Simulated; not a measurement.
# O2Zn2Te, a composed functional: a self-consistent calculation at fixed positions

Program: an electronic-structure code (development build), plane waves with its own PAW datasets. The cell is a known structure type with other elements put in, at an estimated volume. It was generated, and needn't be a real material.

## Input

Lengths are in Å, energies in eV and positions fractional. Keys for the starting density, mixing and convergence are left out.

```yaml
crystal:
  lattice:
    - [0.0, 3.614876, 0.0]
    - [3.614876, 0.0, 0.0]
    - [1.807438, 1.807438, -5.720713]
  atoms:
    - { symbol: O, position: [0.25, 0.75, 0.5] }
    - { symbol: O, position: [0.75, 0.25, 0.5] }
    - { symbol: Zn, position: [0.33996, 0.33996, 0.32008] }
    - { symbol: Zn, position: [0.66004, 0.66004, 0.67992] }
    - { symbol: Te, position: [0.0, 0.0, 0.0] }
kpoints:
  mp_grid: { grid: [5, 5, 3], shift: [0.5, 0.5, 0.0] }
magnetization:
  spin_polarized: false
scf:
  occupations: { method: fermi_dirac }
  lower_state_search: "off"
hamiltonian:
  pseudopotentials: { kind: paw }
  xc: { exchange: { pbe: 0.11, b88: 0.89 }, correlation: pbe }
basis:
  ecutwfc: 420
```

## Result

- Free energy: -14787.2430 eV per cell, -2957.4486 eV per atom (its zero depends on the PAW datasets)
- Energy extrapolated to zero smearing: -14787.1516 eV per cell
- Valence electrons: 52
- k-points at the start of the run: 24
- Spin: not polarised

Electrons near each atom are the smooth valence density's integral over a sphere (radii in Å: O 0.95, Zn 1.40, Te 1.40). The spheres may overlap, only waves up to 11 Å⁻¹ are summed, and the values aren't ionic charges.

| Atom | Electrons |
|---|---|
| O 1 | 5.59 |
| O 2 | 5.59 |
| Zn 3 | 11.37 |
| Zn 4 | 11.37 |
| Te 5 | 14.01 |

Long-wave Fourier components of the smooth valence density, as its integral over the cell times exp(-iG·r), in electrons:

| h k l | d, Å | Re | Im |
|---|---|---|---|
| 0 0 1 | 5.721 | -6.83 | 0.00 |
| 0 1 0 | 3.447 | 0.83 | 0.00 |
| 0 1 1 | 3.447 | 0.83 | 0.00 |
| 1 0 0 | 3.447 | 0.83 | 0.00 |
| 1 0 1 | 3.447 | 0.83 | 0.00 |
| 0 0 2 | 2.860 | 7.11 | 0.00 |
| 0 1 2 | 2.624 | 23.6 | 0.00 |
| 0 1 -1 | 2.624 | 23.6 | 0.00 |
| 1 0 2 | 2.624 | 23.6 | 0.00 |
| 1 0 -1 | 2.624 | 23.6 | 0.00 |
| 1 1 1 | 2.556 | 15.4 | 0.00 |
| 1 -1 0 | 2.556 | 15.4 | 0.00 |
| 1 1 0 | 2.334 | 8.36 | 0.00 |
| 1 1 2 | 2.334 | 8.36 | 0.00 |

This state isn't known to be the ground state.
